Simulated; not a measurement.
# O8B4NiH, PBE: a self-consistent calculation at fixed positions

Program: an electronic-structure code (development build), plane waves with its own PAW datasets. The cell is a crystal's, with a point defect. It was generated, and needn't be a real material.

## Input

Lengths are in Å, energies in eV and positions fractional. Keys for the starting density, mixing and convergence are left out.

```yaml
crystal:
  lattice:
    - [4.556699, 2.726038, 0.004509]
    - [4.54654, -2.709031, 0.000147]
    - [1.366947, -0.000763, -4.133175]
  atoms:
    - { symbol: O, position: [0.444563, 0.817635, 0.042951] }
    - { symbol: O, position: [0.229335, 0.534294, 0.485192] }
    - { symbol: O, position: [0.473806, 0.218249, 0.975111] }
    - { symbol: O, position: [0.793257, 0.487833, 0.535777] }
    - { symbol: B, position: [0.930704, 0.725396, 0.352764] }
    - { symbol: B, position: [0.291132, 0.060634, 0.115594] }
    - { symbol: B, position: [0.068178, 0.282609, 0.678533] }
    - { symbol: B, position: [0.697566, 0.908216, 0.892216] }
    - { symbol: Ni, position: [0.296375, 0.685677, 0.778757] }
    - { symbol: H, position: [0.622308, 0.365167, 0.225058] }
    - { symbol: O, position: [0.972145, 0.77345, 0.006049] }
    - { symbol: O, position: [0.274151, 0.027632, 0.45403] }
    - { symbol: O, position: [0.053197, 0.240104, 0.974676] }
    - { symbol: O, position: [0.771072, 0.95661, 0.564858] }
kpoints:
  mp_grid: { grid: [4, 4, 4], shift: [0.0, 0.5, 0.0] }
magnetization:
  spin_polarized: false
scf:
  occupations: { method: fermi_dirac }
  lower_state_search: "off"
hamiltonian:
  pseudopotentials: { kind: paw }
  xc: pbe
basis:
  ecutwfc: 420
```

## Result

- Free energy: -11015.5577 eV per cell, -786.8256 eV per atom (its zero depends on the PAW datasets)
- Energy extrapolated to zero smearing: -11015.4813 eV per cell
- Valence electrons: 79
- k-points at the start of the run: 32
- Spin: not polarised

Electrons near each atom are the smooth valence density's integral over a sphere (radii in Å: O 0.95, B 1.15, Ni 1.38, H 0.66). The spheres may overlap, only waves up to 11 Å⁻¹ are summed, and the values aren't ionic charges.

| Atom | Electrons |
|---|---|
| O 1 | 6.14 |
| O 2 | 5.72 |
| O 3 | 5.85 |
| O 4 | 5.75 |
| B 5 | 4.33 |
| B 6 | 6.87 |
| B 7 | 4.94 |
| B 8 | 5.09 |
| Ni 9 | 18.75 |
| H 10 | 0.29 |
| O 11 | 6.14 |
| O 12 | 5.89 |
| O 13 | 6.23 |
| O 14 | 6.00 |

Long-wave Fourier components of the smooth valence density, as its integral over the cell times exp(-iG·r), in electrons:

| h k l | d, Å | Re | Im |
|---|---|---|---|
| 1 0 0 | 4.610 | -0.61 | -18.0 |
| 0 1 0 | 4.593 | 0.43 | 14.8 |
| 1 1 0 | 4.322 | 4.45 | 1.58 |
| 0 0 1 | 4.134 | 4.03 | 15.7 |
| 1 1 1 | 3.605 | -2.67 | 12.5 |
| 1 0 1 | 3.368 | 3.94 | -7.05 |
| 0 1 1 | 3.366 | -4.07 | -5.11 |
| 1 0 -1 | 2.852 | -11.3 | -3.13 |
| 0 1 -1 | 2.844 | 13.6 | 6.05 |
| 1 -1 0 | 2.717 | -10.3 | 6.16 |
| 1 1 -1 | 2.607 | 4.39 | -11.5 |
| 2 1 0 | 2.550 | -7.01 | -10.9 |
| 1 2 0 | 2.542 | -14.3 | 12.0 |
| 2 1 1 | 2.502 | 14.1 | -3.14 |

This state isn't known to be the ground state.
